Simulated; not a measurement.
# Ir2CSi2Ag, PBEsol: a self-consistent calculation at fixed positions

Program: an electronic-structure code (development build), plane waves with its own PAW datasets. The cell is a known structure type with other elements put in, at an estimated volume. It was generated, and needn't be a real material.

## Input

Lengths are in Å, energies in eV and positions fractional. Keys for the starting density, mixing and convergence are left out.

```yaml
crystal:
  lattice:
    - [0.0, 3.906029, 0.0]
    - [3.906029, 0.0, 0.0]
    - [1.953015, 1.953015, -5.255228]
  atoms:
    - { symbol: Ir, position: [0.75, 0.25, 0.5] }
    - { symbol: Ir, position: [0.25, 0.75, 0.5] }
    - { symbol: C, position: [0.0, 0.0, 0.0] }
    - { symbol: Si, position: [0.145, 0.145, 0.71] }
    - { symbol: Si, position: [0.855, 0.855, 0.29] }
    - { symbol: Ag, position: [0.5, 0.5, 0.0] }
kpoints:
  mp_grid: { grid: [5, 5, 4], shift: [0.5, 0.5, 0.5] }
magnetization:
  spin_polarized: false
scf:
  occupations: { method: fermi_dirac, width: 0.0273 }
  lower_state_search: "off"
hamiltonian:
  pseudopotentials: { kind: paw }
  xc: pbesol
basis:
  ecutwfc: 420
```

## Result

- Free energy: -32605.7727 eV per cell, -5434.2955 eV per atom (its zero depends on the PAW datasets)
- Energy extrapolated to zero smearing: -32605.7647 eV per cell
- Valence electrons: 65
- k-points at the start of the run: 30
- Spin: not polarised

Electrons near each atom are the smooth valence density's integral over a sphere (radii in Å: Ir 1.40, C 1.06, Si 1.40, Ag 1.40). The spheres may overlap, only waves up to 11 Å⁻¹ are summed, and the values aren't ionic charges.

| Atom | Electrons |
|---|---|
| Ir 1 | 16.69 |
| Ir 2 | 16.69 |
| C 3 | 4.41 |
| Si 4 | 5.74 |
| Si 5 | 5.74 |
| Ag 6 | 17.84 |

Long-wave Fourier components of the smooth valence density, as its integral over the cell times exp(-iG·r), in electrons:

| h k l | d, Å | Re | Im |
|---|---|---|---|
| 0 0 1 | 5.255 | -9.73 | 0.00 |
| 0 1 0 | 3.661 | -9.21 | 0.00 |
| 0 1 1 | 3.661 | -9.21 | 0.00 |
| 1 0 0 | 3.661 | -9.21 | 0.00 |
| 1 0 1 | 3.661 | -9.21 | 0.00 |
| 1 1 1 | 2.762 | -2.48 | 0.00 |
| 1 -1 0 | 2.762 | -2.48 | 0.00 |
| 0 0 2 | 2.628 | 29.4 | 0.00 |
| 0 1 2 | 2.608 | -10.5 | 0.00 |
| 0 1 -1 | 2.608 | -10.5 | 0.00 |
| 1 0 2 | 2.608 | -10.5 | 0.00 |
| 1 0 -1 | 2.608 | -10.5 | 0.00 |
| 1 1 0 | 2.445 | 28.0 | 0.00 |
| 1 1 2 | 2.445 | 28.0 | 0.00 |

This state isn't known to be the ground state.
